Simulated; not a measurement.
# Ir2Si2Sm, a composed functional +U: a self-consistent calculation at fixed positions

Program: an electronic-structure code (development build), plane waves with its own PAW datasets. The cell is strained, with displaced atoms. It was generated, and needn't be a real material.

## Input

Lengths are in Å, energies in eV and positions fractional. Keys for the starting density, mixing and convergence are left out.

```yaml
crystal:
  lattice:
    - [-0.048297, 4.044072, 0.059841]
    - [4.187292, -0.048297, -0.040782]
    - [2.119765, 1.924128, -4.848054]
  atoms:
    - { symbol: Ir, position: [0.758711, 0.248664, 0.495707] }
    - { symbol: Ir, position: [0.246899, 0.78432, 0.49417] }
    - { symbol: Si, position: [0.400109, 0.334938, 0.228376] }
    - { symbol: Si, position: [0.629601, 0.627453, 0.75292] }
    - { symbol: Sm, position: [0.021647, 0.998856, 0.979187] }
kpoints:
  mp_grid: { grid: [5, 5, 4], shift: [0.0, 0.5, 0.5] }
magnetization:
  spin_polarized: false
scf:
  occupations: { method: fermi_dirac }
hamiltonian:
  pseudopotentials: { kind: paw }
  xc: { exchange: { b88: 0.39, pbe: 0.61 }, correlation: pbesol }
  hubbard:
    projectors: all-electron-ortho-atomic
    sites:
      - { species: Ir, l: d, u: 3.73, j: 0.41 }
      - { species: Sm, l: f, u: 8.16, j: 0.87 }
basis:
  ecutwfc: 420
```

## Result

- Free energy: -33471.6500 eV per cell, -6694.3300 eV per atom (its zero depends on the PAW datasets)
- Energy extrapolated to zero smearing: -33471.6212 eV per cell
- Valence electrons: 58
- k-points at the start of the run: 50
- Spin: not polarised

Electrons near each atom are the smooth valence density's integral over a sphere (radii in Å: Ir 1.40, Si 1.40, Sm 1.40). The spheres may overlap, only waves up to 11 Å⁻¹ are summed, and the values aren't ionic charges.

| Atom | Electrons |
|---|---|
| Ir 1 | 16.34 |
| Ir 2 | 16.45 |
| Si 3 | 4.24 |
| Si 4 | 4.08 |
| Sm 5 | 13.93 |

Eigenvalues of the Hubbard occupation matrices (for one spin):

- Ir 1 5d: 0.71 0.82 0.84 0.84 0.88
- Ir 2 5d: 0.71 0.81 0.83 0.86 0.89
- Sm 5 4f: 0.00 0.00 0.00 0.00 0.97 0.97 0.98

Long-wave Fourier components of the smooth valence density, as its integral over the cell times exp(-iG·r), in electrons:

| h k l | d, Å | Re | Im |
|---|---|---|---|
| 0 0 1 | 4.855 | -14.9 | 0.75 |
| 0 1 1 | 3.872 | 4.99 | 1.12 |
| 0 1 0 | 3.817 | 11.3 | -0.46 |
| 1 0 0 | 3.771 | 8.75 | -1.22 |
| 1 0 1 | 3.693 | 7.01 | 0.02 |
| 1 -1 0 | 2.942 | -8.88 | -3.40 |
| 1 1 1 | 2.875 | -8.78 | 1.92 |
| 0 1 2 | 2.585 | 9.56 | 2.06 |
| 1 0 -1 | 2.564 | 7.36 | -2.03 |
| 1 -1 -1 | 2.556 | 24.0 | -1.17 |
| 0 1 -1 | 2.537 | 6.21 | -0.57 |
| 1 0 2 | 2.491 | 8.54 | 0.93 |
| 1 1 0 | 2.482 | 22.9 | -2.88 |
| 1 -1 1 | 2.477 | 22.7 | 1.84 |

This state isn't known to be the ground state.
